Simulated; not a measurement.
# Br2O2Ho2, PBE: a self-consistent calculation at fixed positions

Program: an electronic-structure code (development build), plane waves with its own PAW datasets. The cell is disordered. It was generated, and needn't be a real material.

## Input

Lengths are in Å, energies in eV and positions fractional. Keys for the starting density, mixing and convergence are left out.

```yaml
crystal:
  lattice:
    - [4.700471, -0.831229, -0.685008]
    - [1.455537, 4.763127, -0.322041]
    - [-0.415162, -0.292607, 6.114092]
  atoms:
    - { symbol: Br, position: [0.063768, 0.451824, 0.110961] }
    - { symbol: Br, position: [0.790874, 0.767716, 0.742456] }
    - { symbol: O, position: [0.315464, 0.691548, 0.679759] }
    - { symbol: O, position: [0.47426, 0.33628, 0.948138] }
    - { symbol: Ho, position: [0.518499, 0.869819, 0.173989] }
    - { symbol: Ho, position: [0.073528, 0.203186, 0.559731] }
kpoints:
  mp_grid: { grid: [4, 4, 3], shift: [0.5, 0.0, 0.0] }
magnetization:
  spin_polarized: false
scf:
  occupations: { method: fermi_dirac }
  lower_state_search: "off"
hamiltonian:
  pseudopotentials: { kind: paw }
  xc: pbe
basis:
  ecutwfc: 420
```

## Result

- Free energy: -29335.0731 eV per cell, -4889.1789 eV per atom (its zero depends on the PAW datasets)
- Energy extrapolated to zero smearing: -29334.3296 eV per cell
- Valence electrons: 68
- k-points at the start of the run: 24
- Spin: not polarised

Electrons near each atom are the smooth valence density's integral over a sphere (radii in Å: Br 1.40, O 0.95, Ho 1.40). The spheres may overlap, only waves up to 11 Å⁻¹ are summed, and the values aren't ionic charges.

| Atom | Electrons |
|---|---|
| Br 1 | 6.05 |
| Br 2 | 6.02 |
| O 3 | 5.38 |
| O 4 | 5.39 |
| Ho 5 | 18.78 |
| Ho 6 | 18.78 |

Long-wave Fourier components of the smooth valence density, as its integral over the cell times exp(-iG·r), in electrons:

| h k l | d, Å | Re | Im |
|---|---|---|---|
| 0 0 1 | 5.978 | -1.53 | -0.47 |
| 0 1 0 | 4.921 | 7.60 | 0.01 |
| 1 0 0 | 4.699 | -3.50 | -8.69 |
| 1 0 -1 | 4.081 | -25.4 | -6.99 |
| 0 1 -1 | 4.016 | -12.0 | 19.2 |
| 0 1 1 | 3.614 | 4.09 | 4.20 |
| 1 1 0 | 3.594 | -14.5 | -18.5 |
| 1 1 -1 | 3.432 | -0.29 | 0.62 |
| 1 0 1 | 3.400 | -16.4 | 20.2 |
| 1 -1 0 | 3.232 | 1.66 | 23.1 |
| 0 0 2 | 2.989 | 0.49 | -24.2 |
| 1 -1 -1 | 2.914 | -15.8 | -19.8 |
| 1 1 1 | 2.818 | -9.33 | 23.9 |
| 1 -1 1 | 2.777 | -3.90 | 4.67 |

This state isn't known to be the ground state.
